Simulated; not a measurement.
# TmGe2Cu2, PBE +U: a self-consistent calculation at fixed positions

Program: an electronic-structure code (development build), plane waves with its own PAW datasets. The cell is a known structure type with other elements put in, at an estimated volume. It was generated, and needn't be a real material.

## Input

Lengths are in Å, energies in eV and positions fractional. Keys for the starting density, mixing and convergence are left out.

```yaml
crystal:
  lattice:
    - [0.0, 4.22027991, 0.0]
    - [4.22027991, 0.0, 0.0]
    - [2.11013995, 2.11013995, -4.92600702]
  atoms:
    - { symbol: Tm, position: [0.0, 0.0, 0.0] }
    - { symbol: Ge, position: [0.375, 0.375, 0.25] }
    - { symbol: Ge, position: [0.625, 0.625, 0.75] }
    - { symbol: Cu, position: [0.75, 0.25, 0.5] }
    - { symbol: Cu, position: [0.25, 0.75, 0.5] }
kpoints:
  mp_grid: { grid: [5, 5, 4], shift: [0.0, 0.0, 0.5] }
magnetization:
  spin_polarized: true
scf:
  occupations: { method: fermi_dirac }
hamiltonian:
  pseudopotentials: { kind: paw }
  xc: pbe
  hubbard:
    projectors: all-electron-ortho-atomic
    sites:
      - { species: Cu, l: d, u_eff: 1.45 }
      - { species: Tm, l: f, u_eff: 4.13 }
basis:
  ecutwfc: 420
```

## Result

- Free energy: -34753.0754 eV per cell, -6950.6151 eV per atom (its zero depends on the PAW datasets)
- Energy extrapolated to zero smearing: -34753.0289 eV per cell
- Valence electrons: 89
- k-points at the start of the run: 30
- Spin: collinear
- Total spin moment of the cell: about 1.2 μB

Electrons near each atom are the smooth valence density's integral over a sphere (radii in Å: Tm 1.40, Ge 1.40, Cu 1.40). The spheres may overlap, only waves up to 11 Å⁻¹ are summed, and the values aren't ionic charges. The spin moments are the program's own, from other spheres that don't overlap.

| Atom | Electrons | Spin moment, μB |
|---|---|---|
| Tm 1 | 20.81 | 1.21 |
| Ge 2 | 13.24 | 0.00 |
| Ge 3 | 13.24 | 0.00 |
| Cu 4 | 18.79 | 0.00 |
| Cu 5 | 18.79 | 0.00 |

Long-wave Fourier components of the smooth valence density, as its integral over the cell times exp(-iG·r), in electrons:

| h k l | d, Å | Re | Im |
|---|---|---|---|
| 0 0 1 | 4.926 | -14.6 | 0.00 |
| 0 1 0 | 3.879 | 2.34 | 0.00 |
| 0 1 1 | 3.879 | 2.34 | 0.00 |
| 1 0 0 | 3.879 | 2.34 | 0.00 |
| 1 0 1 | 3.879 | 2.34 | 0.00 |
| 1 1 1 | 2.984 | 5.93 | 0.00 |
| 1 -1 0 | 2.984 | 5.92 | 0.00 |
| 0 1 2 | 2.592 | 26.9 | 0.00 |
| 1 0 2 | 2.592 | 26.9 | 0.00 |
| 0 1 -1 | 2.592 | 26.9 | 0.00 |
| 1 0 -1 | 2.592 | 26.9 | 0.00 |
| 1 1 0 | 2.552 | 41.1 | 0.00 |
| 1 1 2 | 2.552 | 41.1 | 0.00 |
| 1 -1 1 | 2.552 | 41.1 | 0.00 |

A later search on this cell and these settings reached a lower state, so the state above isn't the ground state. An open f shell has many self-consistent states, and a run often ends in a higher one.
